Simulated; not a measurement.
# As8Sr6, a composed functional: a self-consistent calculation at fixed positions

Program: an electronic-structure code (development build), plane waves with its own PAW datasets. The cell is a slab in vacuum. It was generated, and needn't be a real material.

## Input

Lengths are in Å, energies in eV and positions fractional. Keys for the starting density, mixing and convergence are left out.

```yaml
crystal:
  lattice:
    - [7.865755, 0.0, 0.0]
    - [1.135226, 9.661393, 0.0]
    - [0.0, 0.0, 17.019255]
  atoms:
    - { symbol: As, position: [0.840839, 0.00923, 0.020003] }
    - { symbol: As, position: [0.379757, 0.152335, 0.270204] }
    - { symbol: As, position: [0.821017, 0.616012, 0.192666] }
    - { symbol: As, position: [0.515421, 0.635391, 0.250645] }
    - { symbol: As, position: [0.436047, 0.23898, 0.139733] }
    - { symbol: As, position: [0.893278, 0.001631, 0.287374] }
    - { symbol: As, position: [0.291398, 0.751924, 0.162459] }
    - { symbol: As, position: [0.909276, 0.401, 0.11159] }
    - { symbol: Sr, position: [0.108939, 0.079741, 0.140199] }
    - { symbol: Sr, position: [0.549773, 0.538953, 0.067545] }
    - { symbol: Sr, position: [0.618893, 0.925612, 0.16149] }
    - { symbol: Sr, position: [0.698987, 0.318267, 0.25783] }
    - { symbol: Sr, position: [0.179417, 0.471999, 0.230925] }
    - { symbol: Sr, position: [0.020315, 0.687154, 0.036569] }
kpoints:
  mp_grid: { grid: [3, 2, 1], shift: [0.0, 0.0, 0.0] }
magnetization:
  spin_polarized: false
scf:
  occupations: { method: fermi_dirac }
  lower_state_search: "off"
hamiltonian:
  pseudopotentials: { kind: paw }
  xc: { exchange: slater, correlation: lda }
basis:
  ecutwfc: 420
```

## Result

- Free energy: -58859.0577 eV per cell, -4204.2184 eV per atom (its zero depends on the PAW datasets)
- Energy extrapolated to zero smearing: -58858.8309 eV per cell
- Valence electrons: 180
- k-points at the start of the run: 4
- Spin: not polarised

Electrons near each atom are the smooth valence density's integral over a sphere (radii in Å: As 1.40, Sr 1.40). The spheres may overlap, only waves up to 11 Å⁻¹ are summed, and the values aren't ionic charges.

| Atom | Electrons |
|---|---|
| As 1 | 13.77 |
| As 2 | 13.91 |
| As 3 | 14.05 |
| As 4 | 13.98 |
| As 5 | 14.04 |
| As 6 | 13.71 |
| As 7 | 14.02 |
| As 8 | 14.03 |
| Sr 9 | 8.03 |
| Sr 10 | 8.04 |
| Sr 11 | 8.03 |
| Sr 12 | 8.05 |
| Sr 13 | 8.05 |
| Sr 14 | 8.00 |

Long-wave Fourier components of the smooth valence density, as the integral over the cell of the density times exp(-iG·r), in electrons:

| h k l | d, Å | Re | Im |
|---|---|---|---|
| 0 0 1 | 17.019 | 73.1 | -134 |
| 0 1 0 | 9.661 | -1.83 | -0.38 |
| 0 0 2 | 8.510 | -53.5 | -72.0 |
| 0 1 1 | 8.402 | -7.62 | 11.0 |
| 0 1 -1 | 8.402 | -1.88 | -0.83 |
| 1 0 0 | 7.812 | -2.45 | 16.1 |
| 1 0 1 | 7.100 | 14.3 | 23.0 |
| 1 0 -1 | 7.100 | 5.04 | -2.40 |
| 1 1 0 | 6.454 | 6.07 | 5.67 |
| 0 1 2 | 6.386 | 10.8 | 20.9 |
| 0 1 -2 | 6.386 | 2.69 | -13.7 |
| 1 1 1 | 6.035 | -1.06 | 4.73 |
| 1 1 -1 | 6.035 | 6.47 | 3.06 |
| 1 -1 0 | 5.755 | 11.5 | -4.52 |

This state isn't known to be the ground state.
